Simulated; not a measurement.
# Tm8, PBE: a self-consistent calculation at fixed positions

Program: an electronic-structure code (development build), plane waves with its own PAW datasets. The cell is disordered. It was generated, and needn't be a real material.

## Input

Lengths are in Å, energies in eV and positions fractional. Keys for the starting density, mixing and convergence are left out.

```yaml
crystal:
  lattice:
    - [6.358496, -0.545709, 0.634771]
    - [0.64237, 6.268802, -0.15304]
    - [-0.912193, 0.691926, 6.114822]
  atoms:
    - { symbol: Tm, position: [0.251689, 0.461145, 0.486225] }
    - { symbol: Tm, position: [0.290719, 0.94068, 0.303008] }
    - { symbol: Tm, position: [0.005468, 0.308165, 0.072756] }
    - { symbol: Tm, position: [0.61824, 0.603377, 0.164671] }
    - { symbol: Tm, position: [0.829107, 0.040343, 0.477154] }
    - { symbol: Tm, position: [0.783939, 0.524653, 0.650848] }
    - { symbol: Tm, position: [0.468085, 0.215359, 0.903849] }
    - { symbol: Tm, position: [0.181373, 0.821867, 0.809221] }
kpoints:
  mp_grid: { grid: [3, 3, 3], shift: [0.5, 0.0, 0.5] }
magnetization:
  spin_polarized: false
scf:
  occupations: { method: fermi_dirac }
  lower_state_search: "off"
hamiltonian:
  pseudopotentials: { kind: paw }
  xc: pbe
basis:
  ecutwfc: 420
```

## Result

- Free energy: -103288.5945 eV per cell, -12911.0743 eV per atom (its zero depends on the PAW datasets)
- Energy extrapolated to zero smearing: -103287.2482 eV per cell
- Valence electrons: 184
- k-points at the start of the run: 14
- Spin: not polarised

Electrons near each atom are the smooth valence density's integral over a sphere (radii in Å: Tm 1.40). The spheres may overlap, only waves up to 11 Å⁻¹ are summed, and the values aren't ionic charges.

| Atom | Electrons |
|---|---|
| Tm 1 | 20.98 |
| Tm 2 | 21.03 |
| Tm 3 | 21.01 |
| Tm 4 | 20.95 |
| Tm 5 | 20.88 |
| Tm 6 | 20.98 |
| Tm 7 | 20.98 |
| Tm 8 | 20.95 |

Long-wave Fourier components of the smooth valence density, as its integral over the cell times exp(-iG·r), in electrons:

| h k l | d, Å | Re | Im |
|---|---|---|---|
| 1 0 0 | 6.402 | 2.63 | -12.0 |
| 0 1 0 | 6.286 | -11.6 | -7.87 |
| 0 0 1 | 6.194 | -6.21 | -3.41 |
| 1 0 -1 | 4.588 | -9.40 | -12.8 |
| 0 1 1 | 4.582 | -2.34 | -20.8 |
| 1 1 0 | 4.527 | 11.2 | -23.4 |
| 1 -1 0 | 4.445 | -2.51 | -14.9 |
| 1 0 1 | 4.326 | -14.6 | 1.15 |
| 0 1 -1 | 4.260 | -1.75 | -6.70 |
| 1 -1 -1 | 3.780 | -38.6 | -9.16 |
| 1 1 1 | 3.674 | -39.2 | -20.4 |
| 1 1 -1 | 3.636 | 21.5 | -28.6 |
| 1 -1 1 | 3.463 | 27.1 | -38.0 |
| 2 0 0 | 3.201 | -32.2 | 5.32 |

This state isn't known to be the ground state.
